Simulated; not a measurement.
# La2F2O2, a composed functional: a self-consistent calculation at fixed positions

Program: an electronic-structure code (development build), plane waves with its own PAW datasets. The cell is disordered. It was generated, and needn't be a real material.

## Input

Lengths are in Å, energies in eV and positions fractional. Keys for the starting density, mixing and convergence are left out.

```yaml
crystal:
  lattice:
    - [3.904161, -0.061641, -0.422934]
    - [-0.628959, 5.218479, 1.396675]
    - [0.965281, 0.130328, 5.104347]
  atoms:
    - { symbol: La, position: [0.543982, 0.820984, 0.996966] }
    - { symbol: La, position: [0.083431, 0.189135, 0.335479] }
    - { symbol: F, position: [0.173295, 0.57664, 0.549453] }
    - { symbol: F, position: [0.004624, 0.558916, 0.860238] }
    - { symbol: O, position: [0.627567, 0.461553, 0.478184] }
    - { symbol: O, position: [0.378199, 0.368235, 0.801165] }
kpoints:
  mp_grid: { grid: [5, 4, 4], shift: [0.0, 0.0, 0.5] }
magnetization:
  spin_polarized: false
scf:
  occupations: { method: methfessel_paxton, width: 0.096 }
  lower_state_search: "off"
hamiltonian:
  pseudopotentials: { kind: paw }
  xc:
    exchange: { pbe: { weight: 1.0, kappa: 0.519, mu: 0.1564 } }
    correlation: pbe
basis:
  ecutwfc: 420
```

## Result

- Free energy: -15078.6094 eV per cell, -2513.1016 eV per atom (its zero depends on the PAW datasets)
- Energy extrapolated to zero smearing: -15078.6101 eV per cell
- Valence electrons: 48
- k-points at the start of the run: 40
- Spin: not polarised

Electrons near each atom are the smooth valence density's integral over a sphere (radii in Å: La 1.40, F 0.96, O 0.95). The spheres may overlap, only waves up to 11 Å⁻¹ are summed, and the values aren't ionic charges.

| Atom | Electrons |
|---|---|
| La 1 | 8.13 |
| La 2 | 8.16 |
| F 3 | 6.68 |
| F 4 | 6.68 |
| O 5 | 5.40 |
| O 6 | 5.38 |

Long-wave Fourier components of the smooth valence density, as its integral over the cell times exp(-iG·r), in electrons:

| h k l | d, Å | Re | Im |
|---|---|---|---|
| 0 1 0 | 5.169 | -14.9 | -0.23 |
| 0 0 1 | 4.986 | -2.16 | 5.15 |
| 0 1 1 | 4.204 | 2.71 | -3.41 |
| 1 0 0 | 3.848 | 1.16 | -6.61 |
| 1 -1 0 | 3.402 | -0.18 | 4.47 |
| 1 0 1 | 3.248 | -0.03 | 1.76 |
| 0 1 -1 | 3.183 | 8.76 | 14.0 |
| 1 -1 -1 | 2.905 | -4.01 | 5.97 |
| 1 0 -1 | 2.878 | -5.33 | 2.72 |
| 1 1 0 | 2.846 | -4.36 | 2.91 |
| 1 1 1 | 2.777 | -18.8 | -4.91 |
| 1 -1 1 | 2.724 | 0.29 | -2.06 |
| 0 2 1 | 2.601 | -6.06 | 9.32 |
| 0 2 0 | 2.584 | 5.32 | -1.61 |

This state isn't known to be the ground state.
